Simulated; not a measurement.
# Ca6Ge2O2, a composed functional: a self-consistent calculation at fixed positions

Program: an electronic-structure code (development build), plane waves with its own PAW datasets. The cell is a slab in vacuum. It was generated, and needn't be a real material.

## Input

Lengths are in Å, energies in eV and positions fractional. Keys for the starting density, mixing and convergence are left out.

```yaml
crystal:
  lattice:
    - [6.661335, 0.0, 0.0]
    - [-3.291134, 5.771036, 0.0]
    - [0.0, 0.0, 21.50943702]
  atoms:
    - { symbol: Ca, position: [0.942152, 0.94297, 0.58090221] }
    - { symbol: Ca, position: [0.678229, 0.380047, 0.44526892] }
    - { symbol: Ca, position: [0.96669, 0.494223, 0.60482462] }
    - { symbol: Ca, position: [0.373942, 0.966267, 0.59998106] }
    - { symbol: Ca, position: [0.624321, 0.867641, 0.45115996] }
    - { symbol: Ca, position: [0.152018, 0.340704, 0.45708963] }
    - { symbol: Ge, position: [0.417014, 0.504965, 0.58334027] }
    - { symbol: Ge, position: [0.116711, 0.852921, 0.44292099] }
    - { symbol: O, position: [0.828135, 0.219554, 0.53199097] }
    - { symbol: O, position: [0.509582, 0.600242, 0.39517538] }
kpoints:
  mp_grid: { grid: [3, 3, 1], shift: [0.0, 0.5, 0.0] }
magnetization:
  spin_polarized: false
scf:
  occupations: { method: fermi_dirac, width: 0.0245 }
  lower_state_search: "off"
hamiltonian:
  pseudopotentials: { kind: paw }
  xc: { exchange: b88, correlation: lda }
efield:
  axis: 3
  dipole_correction: true
basis:
  ecutwfc: 420
```

## Result

- Free energy: -20895.8707 eV per cell, -2089.5871 eV per atom (its zero depends on the PAW datasets)
- Energy extrapolated to zero smearing: -20895.8599 eV per cell
- Valence electrons: 100
- k-points at the start of the run: 5
- Spin: not polarised

Electrons near each atom are the smooth valence density's integral over a sphere (radii in Å: Ca 1.40, Ge 1.40, O 0.95). The spheres may overlap, only waves up to 11 Å⁻¹ are summed, and the values aren't ionic charges.

| Atom | Electrons |
|---|---|
| Ca 1 | 8.49 |
| Ca 2 | 8.42 |
| Ca 3 | 8.56 |
| Ca 4 | 8.46 |
| Ca 5 | 8.81 |
| Ca 6 | 8.46 |
| Ge 7 | 12.81 |
| Ge 8 | 12.74 |
| O 9 | 5.62 |
| O 10 | 5.61 |

Long-wave Fourier components of the smooth valence density, as its integral over the cell times exp(-iG·r), in electrons:

| h k l | d, Å | Re | Im |
|---|---|---|---|
| 0 0 1 | 21.509 | -88.1 | 7.22 |
| 0 0 2 | 10.755 | 57.1 | -9.21 |
| 0 0 3 | 7.170 | -18.9 | 4.02 |
| 1 0 0 | 5.787 | 0.40 | -4.49 |
| 0 1 0 | 5.771 | -6.27 | 6.59 |
| 1 -1 0 | 5.752 | 4.82 | 2.83 |
| 1 0 1 | 5.588 | 1.47 | 5.45 |
| 1 0 -1 | 5.588 | -4.01 | 1.00 |
| 0 1 1 | 5.574 | 7.07 | -5.83 |
| 0 1 -1 | 5.574 | 1.93 | -3.74 |
| 1 -1 1 | 5.557 | -5.50 | -5.99 |
| 1 -1 -1 | 5.557 | -3.01 | 0.15 |
| 0 0 4 | 5.377 | -14.2 | 6.50 |
| 1 0 2 | 5.096 | -0.48 | -2.79 |

This state isn't known to be the ground state.
